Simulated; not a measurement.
# O3CrCe, PBE: a self-consistent calculation at fixed positions

Program: an electronic-structure code (development build), plane waves with its own PAW datasets. The cell matches entry 4124862 of the Crystallography Open Database, at 0.978 times its volume per atom.

## Input

Lengths are in Å, energies in eV and positions fractional. Keys for the starting density, mixing and convergence are left out.

```yaml
crystal:
  lattice:
    - [3.861658, 0.0, 0.0]
    - [0.0, 3.861658, 0.0]
    - [0.0, 0.0, 3.861658]
  atoms:
    - { symbol: O, position: [0.5, 0.5, 0.0] }
    - { symbol: O, position: [0.0, 0.5, 0.5] }
    - { symbol: O, position: [0.5, 0.0, 0.5] }
    - { symbol: Cr, position: [0.5, 0.5, 0.5] }
    - { symbol: Ce, position: [0.0, 0.0, 0.0] }
kpoints:
  mp_grid: { grid: [5, 5, 5], shift: [0.5, 0.5, 0.5] }
magnetization:
  spin_polarized: false
scf:
  occupations: { method: fermi_dirac }
  lower_state_search: "off"
hamiltonian:
  pseudopotentials: { kind: paw }
  xc: pbe
basis:
  ecutwfc: 420
```

## Result

- Free energy: -11660.5378 eV per cell, -2332.1076 eV per atom (its zero depends on the PAW datasets)
- Energy extrapolated to zero smearing: -11660.3774 eV per cell
- Valence electrons: 44
- k-points at the start of the run: 10
- Spin: not polarised

Electrons near each atom are the smooth valence density's integral over a sphere (radii in Å: O 0.95, Cr 1.40, Ce 1.40). The spheres may overlap, only waves up to 11 Å⁻¹ are summed, and the values aren't ionic charges.

| Atom | Electrons |
|---|---|
| O 1 | 5.72 |
| O 2 | 5.72 |
| O 3 | 5.72 |
| Cr 4 | 14.70 |
| Ce 5 | 9.23 |

Long-wave Fourier components of the smooth valence density, as the integral over the cell of the density times exp(-iG·r), in electrons:

| h k l | d, Å | Re | Im |
|---|---|---|---|
| 0 0 1 | 3.862 | -9.31 | 0.00 |
| 0 1 0 | 3.862 | -9.31 | 0.00 |
| 1 0 0 | 3.862 | -9.31 | 0.00 |
| 0 1 1 | 2.731 | 8.40 | 0.00 |
| 0 1 -1 | 2.731 | 8.40 | 0.00 |
| 1 0 1 | 2.731 | 8.40 | 0.00 |
| 1 0 -1 | 2.731 | 8.40 | 0.00 |
| 1 1 0 | 2.731 | 8.40 | 0.00 |
| 1 -1 0 | 2.731 | 8.40 | 0.00 |
| 1 1 1 | 2.229 | 5.41 | 0.00 |
| 1 1 -1 | 2.229 | 5.41 | 0.00 |
| 1 -1 1 | 2.229 | 5.41 | 0.00 |
| 1 -1 -1 | 2.229 | 5.41 | 0.00 |
| 0 0 2 | 1.931 | 16.2 | 0.00 |

This state isn't known to be the ground state. Spin polarisation was switched off, and a magnetic state may lie much lower.
